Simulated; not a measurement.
# Mo2N2, PBE +U: a self-consistent calculation at fixed positions

Program: an electronic-structure code (development build), plane waves with its own PAW datasets. The cell is a known structure type with other elements put in, at an estimated volume. It was generated, and needn't be a real material.

## Input

Lengths are in Å, energies in eV and positions fractional. Keys for the starting density, mixing and convergence are left out.

```yaml
crystal:
  lattice:
    - [4.47856724, 2.23928362, 2.23928362]
    - [2.23928362, 4.47856724, 2.23928362]
    - [2.23928362, 2.23928362, 4.47856724]
  symmetry: { detect: false, time_reversal: true }
  atoms:
    - { symbol: Mo, position: [0.0, 0.0, 0.0], spin: 3.0 }
    - { symbol: Mo, position: [0.5, 0.5, 0.5], spin: 3.0 }
    - { symbol: "N", position: [0.25, 0.25, 0.25] }
    - { symbol: "N", position: [0.75, 0.75, 0.75] }
kpoints:
  mp_grid: { grid: [7, 7, 7], shift: [0.0, 0.0, 0.0] }
magnetization:
  spin_polarized: true
scf:
  occupations: { method: fermi_dirac, width: 0.0128 }
hamiltonian:
  pseudopotentials: { kind: paw }
  xc: pbe
  hubbard:
    projectors: all-electron-ortho-atomic
    sites: [{ species: Mo, l: d, u_eff: 2.16 }]
basis:
  ecutwfc: 420
```

## Result

- Free energy: -10675.1995 eV per cell, -2668.7999 eV per atom (its zero depends on the PAW datasets)
- Energy extrapolated to zero smearing: -10675.1993 eV per cell
- Valence electrons: 38
- k-points at the start of the run: 172
- Spin: collinear
- Total spin moment of the cell: about 0.0 μB

Electrons near each atom are the smooth valence density's integral over a sphere (radii in Å: Mo 1.40, N 1.02). The spheres may overlap, only waves up to 11 Å⁻¹ are summed, and the values aren't ionic charges. The spin moments are the program's own, from other spheres that don't overlap.

| Atom | Electrons | Spin moment, μB |
|---|---|---|
| Mo 1 | 12.72 | 1.61 |
| Mo 2 | 12.72 | -1.61 |
| N 3 | 4.97 | 0.00 |
| N 4 | 4.97 | 0.00 |

Long-wave Fourier components of the smooth valence density, as the integral over the cell of the density times exp(-iG·r), in electrons:

| h k l | d, Å | Re | Im |
|---|---|---|---|
| 1 0 1 | 2.586 | 7.03 | 0.00 |
| 1 1 0 | 2.586 | 7.03 | 0.00 |
| 2 2 2 | 2.586 | 7.15 | 0.00 |
| 0 1 1 | 2.586 | 7.03 | 0.00 |
| 1 2 1 | 2.239 | 15.6 | 0.00 |
| 2 1 1 | 2.239 | 15.6 | 0.00 |
| 1 1 2 | 2.239 | 15.6 | 0.00 |
| 3 3 2 | 1.583 | 7.68 | 0.00 |
| 0 1 -1 | 1.583 | 7.61 | 0.00 |
| 3 2 3 | 1.583 | 7.68 | 0.00 |
| 1 0 -1 | 1.583 | 7.61 | 0.00 |
| 1 -1 0 | 1.583 | 7.61 | 0.00 |
| 2 3 3 | 1.583 | 7.68 | 0.00 |
| 3 2 1 | 1.350 | 1.61 | 0.00 |

This state isn't known to be the ground state.
